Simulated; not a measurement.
# S4Al2Cd, PBEsol: a self-consistent calculation at fixed positions

Program: an electronic-structure code (development build), plane waves with its own PAW datasets. The cell is a known structure type with other elements put in, at an estimated volume. It was generated, and needn't be a real material.

## Input

Lengths are in Å, energies in eV and positions fractional. Keys for the starting density, mixing and convergence are left out.

```yaml
crystal:
  lattice:
    - [0.0, 5.51093, 0.0]
    - [5.51093, 0.0, 0.0]
    - [2.755465, 2.755465, -5.120648]
  atoms:
    - { symbol: S, position: [0.405, 0.405, 0.73] }
    - { symbol: S, position: [0.595, 0.135, 0.27] }
    - { symbol: S, position: [0.865, 0.865, 0.73] }
    - { symbol: S, position: [0.135, 0.595, 0.27] }
    - { symbol: Al, position: [0.75, 0.25, 0.5] }
    - { symbol: Al, position: [0.5, 0.5, 0.0] }
    - { symbol: Cd, position: [0.0, 0.0, 0.0] }
kpoints:
  mp_grid: { grid: [4, 4, 4], shift: [0.0, 0.0, 0.5] }
magnetization:
  spin_polarized: false
scf:
  occupations: { method: fermi_dirac }
  lower_state_search: "off"
hamiltonian:
  pseudopotentials: { kind: paw }
  xc: pbesol
basis:
  ecutwfc: 420
```

## Result

- Free energy: -12779.4903 eV per cell, -1825.6415 eV per atom (its zero depends on the PAW datasets)
- Energy extrapolated to zero smearing: -12779.4903 eV per cell
- Valence electrons: 50
- k-points at the start of the run: 12
- Spin: not polarised

Electrons near each atom are the smooth valence density's integral over a sphere (radii in Å: S 1.32, Al 1.40, Cd 1.40). The spheres may overlap, only waves up to 11 Å⁻¹ are summed, and the values aren't ionic charges.

| Atom | Electrons |
|---|---|
| S 1 | 5.43 |
| S 2 | 5.43 |
| S 3 | 5.43 |
| S 4 | 5.43 |
| Al 5 | 2.43 |
| Al 6 | 2.49 |
| Cd 7 | 18.80 |

Long-wave Fourier components of the smooth valence density, as its integral over the cell times exp(-iG·r), in electrons:

| h k l | d, Å | Re | Im |
|---|---|---|---|
| 0 0 1 | 5.121 | 14.8 | 0.00 |
| 0 1 0 | 4.853 | 13.8 | -1.44 |
| 0 1 1 | 4.853 | 13.8 | 1.44 |
| 1 0 0 | 4.853 | 13.8 | 1.44 |
| 1 0 1 | 4.853 | 13.8 | -1.44 |
| 1 1 1 | 3.897 | 15.6 | 0.00 |
| 1 -1 0 | 3.897 | 15.6 | 0.00 |
| 1 1 0 | 3.101 | 14.7 | 11.0 |
| 1 1 2 | 3.101 | 14.7 | -11.0 |
| 1 -1 1 | 3.101 | 14.7 | 11.0 |
| 1 -1 -1 | 3.101 | 14.7 | -11.0 |
| 0 1 2 | 2.902 | 13.8 | -0.25 |
| 0 1 -1 | 2.902 | 13.8 | 0.25 |
| 1 0 2 | 2.902 | 13.8 | 0.25 |

This state isn't known to be the ground state.
